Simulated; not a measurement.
# Sr2Cu3S2O2, PBE: a self-consistent calculation at fixed positions

Program: an electronic-structure code (development build), plane waves with its own PAW datasets. The cell is strained, with displaced atoms. It was generated, and needn't be a real material.

## Input

Lengths are in Å, energies in eV and positions fractional. Keys for the starting density, mixing and convergence are left out.

```yaml
crystal:
  lattice:
    - [0.020164, 3.852316, 0.037505]
    - [3.808775, 0.020164, -0.043827]
    - [2.016309, 1.849091, -8.782914]
  atoms:
    - { symbol: Sr, position: [0.596575, 0.588459, 0.805271] }
    - { symbol: Sr, position: [0.390038, 0.414956, 0.19843] }
    - { symbol: Cu, position: [0.000652, 0.002708, 0.996067] }
    - { symbol: S, position: [0.159871, 0.198556, 0.649407] }
    - { symbol: S, position: [0.824474, 0.823888, 0.344387] }
    - { symbol: Cu, position: [0.273242, 0.765899, 0.494434] }
    - { symbol: Cu, position: [0.739761, 0.25274, 0.496635] }
    - { symbol: O, position: [0.016075, 0.525332, 0.995446] }
    - { symbol: O, position: [0.504842, 0.012524, 0.995397] }
kpoints:
  mp_grid: { grid: [5, 5, 2], shift: [0.5, 0.5, 0.0] }
magnetization:
  spin_polarized: false
scf:
  occupations: { method: fermi_dirac }
  lower_state_search: "off"
hamiltonian:
  pseudopotentials: { kind: paw }
  xc: pbe
basis:
  ecutwfc: 420
```

## Result

- Free energy: -29909.2468 eV per cell, -3323.2496 eV per atom (its zero depends on the PAW datasets)
- Energy extrapolated to zero smearing: -29909.2187 eV per cell
- Valence electrons: 101
- k-points at the start of the run: 26
- Spin: not polarised

Electrons near each atom are the smooth valence density's integral over a sphere (radii in Å: Sr 1.40, Cu 1.40, S 1.32, O 0.95). The spheres may overlap, only waves up to 11 Å⁻¹ are summed, and the values aren't ionic charges.

| Atom | Electrons |
|---|---|
| Sr 1 | 8.17 |
| Sr 2 | 8.17 |
| Cu 3 | 19.45 |
| S 4 | 5.56 |
| S 5 | 5.59 |
| Cu 6 | 18.95 |
| Cu 7 | 18.95 |
| O 8 | 5.71 |
| O 9 | 5.69 |

Long-wave Fourier components of the smooth valence density, as its integral over the cell times exp(-iG·r), in electrons:

| h k l | d, Å | Re | Im |
|---|---|---|---|
| 0 0 1 | 8.777 | -7.02 | -0.42 |
| 0 0 2 | 4.388 | 47.0 | 3.43 |
| 1 0 0 | 3.778 | 6.58 | -0.50 |
| 1 0 1 | 3.747 | 12.1 | -0.16 |
| 0 1 1 | 3.739 | 9.47 | 0.56 |
| 0 1 0 | 3.704 | 9.82 | -0.03 |
| 1 0 -1 | 3.247 | 15.4 | -1.00 |
| 0 1 2 | 3.226 | 13.3 | 0.92 |
| 1 0 2 | 3.188 | 8.81 | -0.18 |
| 0 1 -1 | 3.158 | 9.84 | 0.40 |
| 0 0 3 | 2.926 | -8.30 | -0.06 |
| 1 1 1 | 2.723 | -9.33 | 3.49 |
| 1 -1 0 | 2.693 | -9.93 | 0.20 |
| 1 0 -2 | 2.621 | 20.5 | -0.16 |

This state isn't known to be the ground state.
